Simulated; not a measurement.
# Ni2Na2F6, PBE: a self-consistent calculation at fixed positions

Program: an electronic-structure code (development build), plane waves with its own PAW datasets. The cell matches entry 2300484 of the Crystallography Open Database, at 1.012 times its volume per atom.

## Input

Lengths are in Å, energies in eV and positions fractional. Keys for the starting density, mixing and convergence are left out.

```yaml
crystal:
  lattice:
    - [3.041404, 0.0, 0.0]
    - [1.520702, -5.046619, 0.0]
    - [0.0, 0.0, -7.423098]
  atoms:
    - { symbol: Ni, position: [0.0, 0.0, 0.0], spin: 2.0 }
    - { symbol: Ni, position: [0.0, 0.0, 0.5], spin: -2.0 }
    - { symbol: Na, position: [0.254, 0.492, 0.75] }
    - { symbol: Na, position: [0.746, 0.508, 0.25] }
    - { symbol: F, position: [0.9276, 0.1448, 0.75] }
    - { symbol: F, position: [0.0724, 0.8552, 0.25] }
    - { symbol: F, position: [0.6273, 0.7454, 0.9424] }
    - { symbol: F, position: [0.3727, 0.2546, 0.4424] }
    - { symbol: F, position: [0.3727, 0.2546, 0.0576] }
    - { symbol: F, position: [0.6273, 0.7454, 0.5576] }
kpoints:
  mp_grid: { grid: [6, 4, 3], shift: [0.5, 0.0, 0.5] }
magnetization:
  spin_polarized: true
  magnetic_field: -5.35
scf:
  occupations: { method: methfessel_paxton, width: 0.0767 }
hamiltonian:
  pseudopotentials: { kind: paw }
  xc: pbe
basis:
  ecutwfc: 420
```

## Result

- Free energy: -19507.1217 eV per cell, -1950.7122 eV per atom (its zero depends on the PAW datasets)
- Energy extrapolated to zero smearing: -19507.1217 eV per cell
- Valence electrons: 96
- k-points at the start of the run: 36
- Spin: collinear
- Total spin moment of the cell: about 0.0 μB

Electrons near each atom are the smooth valence density's integral over a sphere (radii in Å: Ni 1.38, Na 1.40, F 0.96). The spheres may overlap, only waves up to 11 Å⁻¹ are summed, and the values aren't ionic charges. The spin moments are the program's own, from other spheres that don't overlap.

| Atom | Electrons | Spin moment, μB |
|---|---|---|
| Ni 1 | 17.64 | 1.62 |
| Ni 2 | 17.64 | -1.62 |
| Na 3 | 8.34 | 0.00 |
| Na 4 | 8.34 | 0.00 |
| F 5 | 6.73 | 0.00 |
| F 6 | 6.73 | 0.00 |
| F 7 | 6.72 | 0.09 |
| F 8 | 6.72 | -0.09 |
| F 9 | 6.72 | 0.09 |
| F 10 | 6.72 | -0.09 |

Long-wave Fourier components of the smooth valence density, as its integral over the cell times exp(-iG·r), in electrons:

| h k l | d, Å | Re | Im |
|---|---|---|---|
| 0 1 0 | 5.047 | 23.4 | 0.00 |
| 0 1 1 | 4.173 | 1.79 | 0.00 |
| 0 1 -1 | 4.173 | -1.79 | 0.00 |
| 0 0 2 | 3.712 | 20.8 | 0.00 |
| 0 1 2 | 2.990 | 32.8 | 0.00 |
| 0 1 -2 | 2.990 | 32.8 | 0.00 |
| 1 0 0 | 2.912 | 20.7 | 0.00 |
| 1 1 0 | 2.912 | 20.7 | 0.00 |
| 1 0 1 | 2.711 | 2.94 | 0.00 |
| 1 0 -1 | 2.711 | -2.94 | 0.00 |
| 1 1 1 | 2.711 | -2.94 | 0.00 |
| 1 1 -1 | 2.711 | 2.94 | 0.00 |
| 0 2 0 | 2.523 | 14.7 | 0.00 |
| 0 2 1 | 2.389 | 8.31 | 0.00 |

This state isn't known to be the ground state.
